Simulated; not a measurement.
# Mo2Ir6, PBE: a self-consistent calculation at fixed positions

Program: an electronic-structure code (development build), plane waves with its own PAW datasets. The cell is a known structure type with other elements put in, then strained and with its atoms displaced. It was generated, and needn't be a real material.

## Input

Lengths are in Å, energies in eV and positions fractional. Keys for the starting density, mixing and convergence are left out.

```yaml
crystal:
  lattice:
    - [5.285837, -0.077817, 0.191227]
    - [-2.71031, 4.748149, -0.073039]
    - [0.153463, 0.020919, 4.432614]
  atoms:
    - { symbol: Mo, position: [0.326174, 0.652211, 0.268281], spin: 2, spin_axis: [0.89945, 0.18589, 0.39551] }
    - { symbol: Mo, position: [0.656071, 0.341633, 0.763786], spin: 2, spin_axis: [0.21721, 0.97145, 0.09543] }
    - { symbol: Ir, position: [0.847927, 0.665452, 0.222991], spin: 1, spin_axis: [-0.82792, 0.05991, -0.55764] }
    - { symbol: Ir, position: [0.17346, 0.84369, 0.754713], spin: 1, spin_axis: [-0.40245, -0.91486, -0.03266] }
    - { symbol: Ir, position: [0.346381, 0.177422, 0.242512], spin: 1, spin_axis: [0.63462, -0.02282, -0.77249] }
    - { symbol: Ir, position: [0.145103, 0.321632, 0.772742], spin: 1, spin_axis: [0.75523, -0.62818, 0.18711] }
    - { symbol: Ir, position: [0.815761, 0.144026, 0.225906], spin: 1, spin_axis: [0.83479, 0.36352, -0.41349] }
    - { symbol: Ir, position: [0.655392, 0.840766, 0.754306], spin: 1, spin_axis: [-0.68933, -0.33549, 0.64208] }
kpoints:
  mp_grid: { grid: [4, 4, 4], shift: [0.5, 0.0, 0.5] }
magnetization:
  noncollinear: true
  spin_orbit: false
scf:
  occupations: { method: fermi_dirac }
hamiltonian:
  pseudopotentials: { kind: paw }
  xc: pbe
basis:
  ecutwfc: 420
```

## Result

- Free energy: -81524.5300 eV per cell, -10190.5662 eV per atom (its zero depends on the PAW datasets)
- Energy extrapolated to zero smearing: -81524.4451 eV per cell
- Valence electrons: 130
- k-points at the start of the run: 64
- Spin: spinor wavefunctions, with every site's spin moment under 0.01 μB

Electrons near each atom are the smooth valence density's integral over a sphere (radii in Å: Mo 1.40, Ir 1.40). The spheres may overlap, only waves up to 11 Å⁻¹ are summed, and the values aren't ionic charges.

| Atom | Electrons |
|---|---|
| Mo 1 | 13.06 |
| Mo 2 | 13.13 |
| Ir 3 | 16.43 |
| Ir 4 | 16.46 |
| Ir 5 | 16.45 |
| Ir 6 | 16.46 |
| Ir 7 | 16.50 |
| Ir 8 | 16.43 |

Long-wave Fourier components of the smooth valence density, as its integral over the cell times exp(-iG·r), in electrons:

| h k l | d, Å | Re | Im |
|---|---|---|---|
| 0 1 0 | 4.707 | 4.25 | -0.89 |
| 1 -1 0 | 4.661 | 1.40 | 0.12 |
| 1 0 0 | 4.545 | 1.49 | 0.21 |
| 0 0 1 | 4.424 | 7.14 | 0.24 |
| 1 -1 1 | 3.304 | -3.55 | -1.08 |
| 1 0 1 | 3.281 | 6.63 | 3.18 |
| 0 1 1 | 3.242 | -3.33 | -0.96 |
| 0 1 -1 | 3.206 | 3.54 | -3.87 |
| 1 -1 -1 | 3.121 | 5.42 | -0.59 |
| 1 0 -1 | 3.070 | -1.88 | 2.25 |
| 1 -2 0 | 2.733 | -4.20 | 4.05 |
| 1 1 0 | 2.663 | -4.10 | 2.28 |
| 2 -1 0 | 2.637 | -4.21 | -0.02 |
| 0 2 0 | 2.354 | -24.6 | -0.30 |

This state isn't known to be the ground state.
